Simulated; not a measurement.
# Ba3NiTa2F9, PBE: a self-consistent calculation at fixed positions

Program: an electronic-structure code (development build), plane waves with its own PAW datasets. The cell is a known structure type with other elements put in, then strained and with its atoms displaced. It was generated, and needn't be a real material.

## Input

Lengths are in Å, energies in eV and positions fractional. Keys for the starting density, mixing and convergence are left out.

```yaml
crystal:
  lattice:
    - [6.177539, -0.011533, 0.062988]
    - [-3.098752, 5.299537, 0.094789]
    - [0.077432, 0.179256, 7.350748]
  atoms:
    - { symbol: Ba, position: [0.336361, 0.660975, 0.677619] }
    - { symbol: Ba, position: [0.661572, 0.327123, 0.351912] }
    - { symbol: Ba, position: [0.010421, 0.018303, 0.003571] }
    - { symbol: Ni, position: [0.979487, 0.971425, 0.492691] }
    - { symbol: Ta, position: [0.313501, 0.655893, 0.172626] }
    - { symbol: Ta, position: [0.639463, 0.324482, 0.837036] }
    - { symbol: F, position: [0.467767, 0.974575, 0.017243] }
    - { symbol: F, position: [0.987746, 0.519381, 0.0013] }
    - { symbol: F, position: [0.518105, 0.512724, 0.023198] }
    - { symbol: F, position: [0.183062, 0.322892, 0.350432] }
    - { symbol: F, position: [0.633809, 0.799821, 0.353054] }
    - { symbol: F, position: [0.169815, 0.833528, 0.341009] }
    - { symbol: F, position: [0.341229, 0.165692, 0.648664] }
    - { symbol: F, position: [0.843905, 0.672695, 0.673953] }
    - { symbol: F, position: [0.814781, 0.166061, 0.663213] }
kpoints:
  mp_grid: { grid: [4, 4, 3], shift: [0.0, 0.0, 0.5] }
magnetization:
  spin_polarized: false
scf:
  occupations: { method: fermi_dirac }
  lower_state_search: "off"
hamiltonian:
  pseudopotentials: { kind: paw }
  xc: pbe
basis:
  ecutwfc: 420
```

## Result

- Free energy: -50832.2967 eV per cell, -3388.8198 eV per atom (its zero depends on the PAW datasets)
- Energy extrapolated to zero smearing: -50832.0508 eV per cell
- Valence electrons: 137
- k-points at the start of the run: 26
- Spin: not polarised

Electrons near each atom are the smooth valence density's integral over a sphere (radii in Å: Ba 1.40, Ni 1.38, Ta 1.40, F 0.96). The spheres may overlap, only waves up to 11 Å⁻¹ are summed, and the values aren't ionic charges.

| Atom | Electrons |
|---|---|
| Ba 1 | 7.37 |
| Ba 2 | 7.37 |
| Ba 3 | 7.39 |
| Ni 4 | 17.53 |
| Ta 5 | 11.45 |
| Ta 6 | 11.30 |
| F 7 | 6.75 |
| F 8 | 6.71 |
| F 9 | 6.73 |
| F 10 | 6.71 |
| F 11 | 6.70 |
| F 12 | 6.72 |
| F 13 | 6.70 |
| F 14 | 6.72 |
| F 15 | 6.69 |

Long-wave Fourier components of the smooth valence density, as its integral over the cell times exp(-iG·r), in electrons:

| h k l | d, Å | Re | Im |
|---|---|---|---|
| 0 0 1 | 7.343 | -8.31 | -1.56 |
| 1 -1 0 | 5.344 | 6.90 | -4.10 |
| 1 0 0 | 5.323 | 3.24 | -0.92 |
| 0 1 0 | 5.289 | 5.19 | 3.95 |
| 1 0 1 | 4.399 | -34.8 | -2.56 |
| 0 1 1 | 4.394 | -6.49 | -0.33 |
| 1 -1 -1 | 4.334 | -35.2 | 0.28 |
| 1 -1 1 | 4.308 | -6.93 | -1.56 |
| 1 0 -1 | 4.226 | -3.12 | -1.92 |
| 0 1 -1 | 4.197 | -35.4 | -1.38 |
| 0 0 2 | 3.672 | 10.7 | 0.42 |
| 2 -1 0 | 3.088 | 21.3 | 1.07 |
| 0 1 2 | 3.087 | 21.6 | 2.17 |
| 1 0 2 | 3.084 | 8.46 | 3.45 |

This state isn't known to be the ground state.
